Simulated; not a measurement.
# Ti2Pb4, r2SCAN: a self-consistent calculation at fixed positions

Program: an electronic-structure code (development build), plane waves with its own PAW datasets. The cell is a known structure type with other elements put in, at an estimated volume. It was generated, and needn't be a real material.

## Input

Lengths are in Å, energies in eV and positions fractional. Keys for the starting density, mixing and convergence are left out.

```yaml
crystal:
  lattice:
    - [0.0, 5.821516, 0.0]
    - [7.179528, -2.910758, 0.0]
    - [3.108597, 0.0, -6.636139]
  atoms:
    - { symbol: Ti, position: [0.818, 0.636, 0.631] }
    - { symbol: Ti, position: [0.182, 0.364, 0.369] }
    - { symbol: Pb, position: [0.145, 0.29, 0.895] }
    - { symbol: Pb, position: [0.855, 0.71, 0.105] }
    - { symbol: Pb, position: [0.524, 0.048, 0.743] }
    - { symbol: Pb, position: [0.476, 0.952, 0.257] }
kpoints:
  mp_grid: { grid: [4, 3, 3], shift: [0.0, 0.5, 0.5] }
magnetization:
  spin_polarized: false
scf:
  occupations: { method: fermi_dirac }
  lower_state_search: "off"
hamiltonian:
  pseudopotentials: { kind: paw }
  xc: r2scan
basis:
  ecutwfc: 500
```

## Result

- Free energy: -52683.6082 eV per cell, -8780.6014 eV per atom (its zero depends on the PAW datasets)
- Energy extrapolated to zero smearing: -52683.3926 eV per cell
- Valence electrons: 80
- k-points at the start of the run: 19
- Spin: not polarised

Electrons near each atom are the smooth valence density's integral over a sphere (radii in Å: Ti 1.40, Pb 1.40). The spheres may overlap, only waves up to 11 Å⁻¹ are summed, and the values aren't ionic charges.

| Atom | Electrons |
|---|---|
| Ti 1 | 10.22 |
| Ti 2 | 10.22 |
| Pb 3 | 11.86 |
| Pb 4 | 11.86 |
| Pb 5 | 11.83 |
| Pb 6 | 11.83 |

Long-wave Fourier components of the smooth valence density, as its integral over the cell times exp(-iG·r), in electrons:

| h k l | d, Å | Re | Im |
|---|---|---|---|
| 0 0 1 | 6.636 | 3.73 | 0.00 |
| 0 1 0 | 6.502 | 3.16 | 0.00 |
| 0 1 1 | 6.120 | 13.2 | 0.00 |
| 1 0 0 | 5.313 | -0.25 | 0.00 |
| 1 -1 0 | 5.313 | -0.24 | 0.00 |
| 1 0 1 | 4.550 | 0.45 | 0.00 |
| 1 -1 -1 | 4.550 | 0.45 | 0.00 |
| 0 1 -1 | 3.892 | -4.24 | 0.00 |
| 1 0 -1 | 3.836 | 10.0 | 0.00 |
| 1 -1 1 | 3.836 | 10.0 | 0.00 |
| 0 1 2 | 3.648 | 11.1 | 0.00 |
| 1 1 1 | 3.629 | -1.56 | 0.00 |
| 1 -2 -1 | 3.629 | -1.56 | 0.00 |
| 0 2 1 | 3.580 | 5.07 | 0.00 |

This state isn't known to be the ground state.
